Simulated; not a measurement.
# Eu4Si2S8, PBE: a self-consistent calculation at fixed positions

Program: an electronic-structure code (development build), plane waves with its own PAW datasets. The cell is strained, with displaced atoms. It was generated, and needn't be a real material.

## Input

Lengths are in Å, energies in eV and positions fractional. Keys for the starting density, mixing and convergence are left out.

```yaml
crystal:
  lattice:
    - [6.587966, -0.016757, 0.018538]
    - [-0.016929, 6.610934, 0.03925]
    - [-2.57806, 0.053007, 7.763111]
  atoms:
    - { symbol: Eu, position: [0.726694, 0.24148, 0.04942] }
    - { symbol: Eu, position: [0.281744, 0.733955, 0.960169] }
    - { symbol: Eu, position: [0.791664, 0.249089, 0.582439] }
    - { symbol: Eu, position: [0.23437, 0.7337, 0.409359] }
    - { symbol: Si, position: [0.247425, 0.220338, 0.181665] }
    - { symbol: Si, position: [0.735637, 0.736998, 0.808124] }
    - { symbol: S, position: [0.126128, 0.226164, 0.949882] }
    - { symbol: S, position: [0.880625, 0.779758, 0.076905] }
    - { symbol: S, position: [0.066816, 0.261767, 0.387103] }
    - { symbol: S, position: [0.889352, 0.750657, 0.63174] }
    - { symbol: S, position: [0.478298, 0.011785, 0.270187] }
    - { symbol: S, position: [0.516501, 0.52605, 0.772124] }
    - { symbol: S, position: [0.490887, 0.997932, 0.743553] }
    - { symbol: S, position: [0.518256, 0.502086, 0.271287] }
kpoints:
  mp_grid: { grid: [3, 3, 3], shift: [0.0, 0.5, 0.0] }
magnetization:
  spin_polarized: false
scf:
  occupations: { method: fermi_dirac }
  lower_state_search: "off"
hamiltonian:
  pseudopotentials: { kind: paw }
  xc: pbe
basis:
  ecutwfc: 420
```

## Result

- Free energy: -43544.7107 eV per cell, -3110.3365 eV per atom (its zero depends on the PAW datasets)
- Energy extrapolated to zero smearing: -43542.9313 eV per cell
- Valence electrons: 124
- k-points at the start of the run: 14
- Spin: not polarised

Electrons near each atom are the smooth valence density's integral over a sphere (radii in Å: Eu 1.40, Si 1.40, S 1.32). The spheres may overlap, only waves up to 11 Å⁻¹ are summed, and the values aren't ionic charges.

| Atom | Electrons |
|---|---|
| Eu 1 | 14.72 |
| Eu 2 | 14.72 |
| Eu 3 | 14.70 |
| Eu 4 | 14.70 |
| Si 5 | 4.41 |
| Si 6 | 4.44 |
| S 7 | 5.70 |
| S 8 | 5.42 |
| S 9 | 5.33 |
| S 10 | 5.49 |
| S 11 | 5.55 |
| S 12 | 5.62 |
| S 13 | 5.35 |
| S 14 | 5.30 |

Long-wave Fourier components of the smooth valence density, as its integral over the cell times exp(-iG·r), in electrons:

| h k l | d, Å | Re | Im |
|---|---|---|---|
| 0 0 1 | 7.770 | 7.00 | -1.87 |
| 0 1 0 | 6.611 | -0.38 | 0.48 |
| 1 0 0 | 6.258 | -4.52 | 0.86 |
| 1 0 -1 | 5.848 | 5.27 | -0.98 |
| 0 1 1 | 5.065 | -0.58 | 0.64 |
| 0 1 -1 | 5.005 | 3.46 | 0.84 |
| 1 -1 0 | 4.547 | -34.4 | 5.13 |
| 1 1 0 | 4.542 | 36.0 | -2.82 |
| 1 -1 -1 | 4.402 | 4.64 | -3.17 |
| 1 1 -1 | 4.358 | -1.27 | 4.06 |
| 1 0 1 | 4.266 | -17.4 | -1.00 |
| 1 0 -2 | 3.890 | -20.1 | 3.52 |
| 0 0 2 | 3.885 | 18.9 | 0.92 |
| 1 1 1 | 3.594 | 3.38 | 0.17 |

This state isn't known to be the ground state.
